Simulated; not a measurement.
# Ag2AsKO4, a composed functional: a self-consistent calculation at fixed positions

Program: an electronic-structure code (development build), plane waves with its own PAW datasets. The cell is strained, with displaced atoms. It was generated, and needn't be a real material.

## Input

Lengths are in Å, energies in eV and positions fractional. Keys for the starting density, mixing and convergence are left out.

```yaml
crystal:
  lattice:
    - [-3.051066, 2.982106, 3.55151]
    - [3.070503, -3.067718, 3.639081]
    - [3.070154, 3.086807, -3.622878]
  atoms:
    - { symbol: Ag, position: [0.255763, 0.755369, 0.49905] }
    - { symbol: Ag, position: [0.769528, 0.259326, 0.521031] }
    - { symbol: As, position: [0.01741, 0.996652, 0.00282] }
    - { symbol: K, position: [0.501418, 0.50271, 0.990744] }
    - { symbol: O, position: [0.010283, 0.698145, 0.998506] }
    - { symbol: O, position: [0.29217, 0.307537, 0.343799] }
    - { symbol: O, position: [0.691409, 0.018484, 0.002224] }
    - { symbol: O, position: [0.974671, 0.97641, 0.666102] }
kpoints:
  mp_grid: { grid: [4, 4, 4], shift: [0.5, 0.5, 0.0] }
magnetization:
  spin_polarized: false
scf:
  occupations: { method: fermi_dirac }
  lower_state_search: "off"
hamiltonian:
  pseudopotentials: { kind: paw }
  xc: { exchange: { slater: 0.34, rpbe: 0.66 }, correlation: lyp }
basis:
  ecutwfc: 420
```

## Result

- Free energy: -23647.3318 eV per cell, -2955.9165 eV per atom (its zero depends on the PAW datasets)
- Energy extrapolated to zero smearing: -23647.3291 eV per cell
- Valence electrons: 86
- k-points at the start of the run: 32
- Spin: not polarised

Electrons near each atom are the smooth valence density's integral over a sphere (radii in Å: Ag 1.40, As 1.40, K 1.40, O 0.95). The spheres may overlap, only waves up to 11 Å⁻¹ are summed, and the values aren't ionic charges.

| Atom | Electrons |
|---|---|
| Ag 1 | 17.86 |
| Ag 2 | 17.85 |
| As 3 | 16.10 |
| K 4 | 7.83 |
| O 5 | 5.73 |
| O 6 | 5.67 |
| O 7 | 5.60 |
| O 8 | 5.64 |

Long-wave Fourier components of the smooth valence density, as its integral over the cell times exp(-iG·r), in electrons:

| h k l | d, Å | Re | Im |
|---|---|---|---|
| 0 1 -1 | 4.692 | 10.5 | 1.72 |
| 0 1 0 | 4.682 | 12.0 | 0.60 |
| 1 0 -1 | 4.657 | 12.6 | 0.68 |
| 1 0 0 | 4.584 | 13.9 | -0.99 |
| 0 0 1 | 4.330 | -7.37 | 2.25 |
| 1 -1 0 | 4.302 | -6.46 | -0.06 |
| 1 1 -1 | 3.595 | -15.4 | 0.36 |
| 1 -1 -1 | 3.070 | 31.7 | -1.20 |
| 1 -1 1 | 3.034 | 32.0 | -3.80 |
| 0 2 -1 | 2.787 | 37.1 | -12.4 |
| 1 1 -2 | 2.784 | 36.1 | 12.2 |
| 1 1 0 | 2.748 | 35.7 | 8.02 |
| 2 0 -1 | 2.731 | 37.5 | -16.2 |
| 1 0 -2 | 2.571 | -0.81 | 8.74 |

This state isn't known to be the ground state.
